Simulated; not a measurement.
# Hg10Pd4, a composed functional: a self-consistent calculation at fixed positions

Program: an electronic-structure code (development build), plane waves with its own PAW datasets. The cell matches entry 1523591 of the Crystallography Open Database, at 1.032 times its volume per atom.

## Input

Lengths are in Å, energies in eV and positions fractional. Keys for the starting density, mixing and convergence are left out.

```yaml
crystal:
  lattice:
    - [9.56209916, 0.0, 0.0]
    - [0.0, 9.56209916, 0.0]
    - [0.0, 0.0, 3.06274147]
  atoms:
    - { symbol: Hg, position: [0.04, 0.22, 0.0] }
    - { symbol: Hg, position: [0.78, 0.04, 0.0] }
    - { symbol: Hg, position: [0.96, 0.78, 0.0] }
    - { symbol: Hg, position: [0.22, 0.96, 0.0] }
    - { symbol: Hg, position: [0.54, 0.28, 0.0] }
    - { symbol: Hg, position: [0.28, 0.46, 0.0] }
    - { symbol: Hg, position: [0.46, 0.72, 0.0] }
    - { symbol: Hg, position: [0.72, 0.54, 0.0] }
    - { symbol: Pd, position: [0.21, 0.71, 0.5] }
    - { symbol: Pd, position: [0.29, 0.21, 0.5] }
    - { symbol: Pd, position: [0.79, 0.29, 0.5] }
    - { symbol: Pd, position: [0.71, 0.79, 0.5] }
    - { symbol: Hg, position: [0.0, 0.5, 0.0] }
    - { symbol: Hg, position: [0.5, 0.0, 0.0] }
kpoints:
  mp_grid: { grid: [2, 2, 6], shift: [0.5, 0.5, 0.5] }
magnetization:
  spin_polarized: false
scf:
  occupations: { method: fermi_dirac, width: 0.0537 }
  lower_state_search: "off"
hamiltonian:
  pseudopotentials: { kind: paw }
  xc: { exchange: r2scan, correlation: pbe }
basis:
  ecutwfc: 500
```

## Result

- Free energy: -166202.7504 eV per cell, -11871.6250 eV per atom (its zero depends on the PAW datasets)
- Energy extrapolated to zero smearing: -166202.7028 eV per cell
- Valence electrons: 272
- k-points at the start of the run: 3
- Spin: not polarised

Electrons near each atom are the smooth valence density's integral over a sphere (radii in Å: Hg 1.40, Pd 1.40). The spheres may overlap, only waves up to 11 Å⁻¹ are summed, and the values aren't ionic charges.

| Atom | Electrons |
|---|---|
| Hg 1 | 18.66 |
| Hg 2 | 18.66 |
| Hg 3 | 18.66 |
| Hg 4 | 18.66 |
| Hg 5 | 18.66 |
| Hg 6 | 18.66 |
| Hg 7 | 18.66 |
| Hg 8 | 18.66 |
| Pd 9 | 17.25 |
| Pd 10 | 17.25 |
| Pd 11 | 17.25 |
| Pd 12 | 17.25 |
| Hg 13 | 18.73 |
| Hg 14 | 18.73 |

Long-wave Fourier components of the smooth valence density, as its integral over the cell times exp(-iG·r), in electrons:

| h k l | d, Å | Re | Im |
|---|---|---|---|
| 1 1 0 | 6.761 | -13.9 | 0.00 |
| 1 -1 0 | 6.761 | -13.9 | 0.00 |
| 0 2 0 | 4.781 | -23.6 | 0.00 |
| 2 0 0 | 4.781 | -23.6 | 0.00 |
| 1 2 0 | 4.276 | -3.07 | 0.00 |
| 1 -2 0 | 4.276 | 3.07 | 0.00 |
| 2 1 0 | 4.276 | 3.07 | 0.00 |
| 2 -1 0 | 4.276 | -3.07 | 0.00 |
| 2 2 0 | 3.381 | -22.7 | 0.00 |
| 2 -2 0 | 3.381 | -22.7 | 0.00 |
| 0 0 1 | 3.063 | 79.6 | 0.00 |
| 1 3 0 | 3.024 | -36.4 | 0.00 |
| 1 -3 0 | 3.024 | -36.4 | 0.00 |
| 3 1 0 | 3.024 | -36.4 | 0.00 |

This state isn't known to be the ground state.
